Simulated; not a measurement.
# Tl3Pd3Gd3, PBE: a self-consistent calculation at fixed positions

Program: an electronic-structure code (development build), plane waves with its own PAW datasets. The cell is strained, with displaced atoms. It was generated, and needn't be a real material.

## Input

Lengths are in Å, energies in eV and positions fractional. Keys for the starting density, mixing and convergence are left out.

```yaml
crystal:
  lattice:
    - [3.884573, 6.782947, 0.009219]
    - [-3.667724, 6.657749, 0.056742]
    - [-0.023297, 0.018669, 3.801973]
  atoms:
    - { symbol: Tl, position: [0.250831, 0.765853, 0.016389] }
    - { symbol: Tl, position: [0.781025, 0.988004, 0.992817] }
    - { symbol: Tl, position: [0.992658, 0.259272, 0.954668] }
    - { symbol: Pd, position: [0.995781, 0.03477, 0.500774] }
    - { symbol: Pd, position: [0.31144, 0.350606, 0.980693] }
    - { symbol: Pd, position: [0.65548, 0.68526, 0.986017] }
    - { symbol: Gd, position: [0.58444, 0.408397, 0.527161] }
    - { symbol: Gd, position: [0.391182, 0.005503, 0.507955] }
    - { symbol: Gd, position: [0.003796, 0.577691, 0.460997] }
kpoints:
  mp_grid: { grid: [3, 3, 5], shift: [0.0, 0.0, 0.5] }
magnetization:
  spin_polarized: false
scf:
  occupations: { method: fermi_dirac }
  lower_state_search: "off"
hamiltonian:
  pseudopotentials: { kind: paw }
  xc: pbe
basis:
  ecutwfc: 420
```

## Result

- Free energy: -83230.9530 eV per cell, -9247.8837 eV per atom (its zero depends on the PAW datasets)
- Energy extrapolated to zero smearing: -83229.6743 eV per cell
- Valence electrons: 147
- k-points at the start of the run: 23
- Spin: not polarised

Electrons near each atom are the smooth valence density's integral over a sphere (radii in Å: Tl 1.40, Pd 1.40, Gd 1.40). The spheres may overlap, only waves up to 11 Å⁻¹ are summed, and the values aren't ionic charges.

| Atom | Electrons |
|---|---|
| Tl 1 | 11.50 |
| Tl 2 | 11.47 |
| Tl 3 | 11.65 |
| Pd 4 | 17.68 |
| Pd 5 | 17.37 |
| Pd 6 | 17.34 |
| Gd 7 | 15.89 |
| Gd 8 | 15.92 |
| Gd 9 | 15.93 |

Long-wave Fourier components of the smooth valence density, as its integral over the cell times exp(-iG·r), in electrons:

| h k l | d, Å | Re | Im |
|---|---|---|---|
| 1 1 0 | 6.717 | 0.44 | -5.35 |
| 1 0 0 | 6.675 | 4.33 | -3.23 |
| 0 1 0 | 6.491 | 0.07 | -2.62 |
| 2 1 0 | 3.908 | 12.9 | 10.4 |
| 0 0 1 | 3.802 | 1.91 | 4.57 |
| 1 2 0 | 3.797 | 19.5 | -16.2 |
| 1 -1 0 | 3.774 | 17.6 | 0.17 |
| 2 2 0 | 3.359 | 13.6 | -1.86 |
| 2 0 0 | 3.338 | 11.0 | 2.17 |
| 1 1 1 | 3.323 | -6.84 | 4.73 |
| 1 0 -1 | 3.312 | -6.66 | 4.28 |
| 0 1 1 | 3.303 | -3.37 | 6.56 |
| 1 0 1 | 3.295 | -9.49 | -3.29 |
| 1 1 -1 | 3.294 | -12.8 | 1.13 |

This state isn't known to be the ground state.
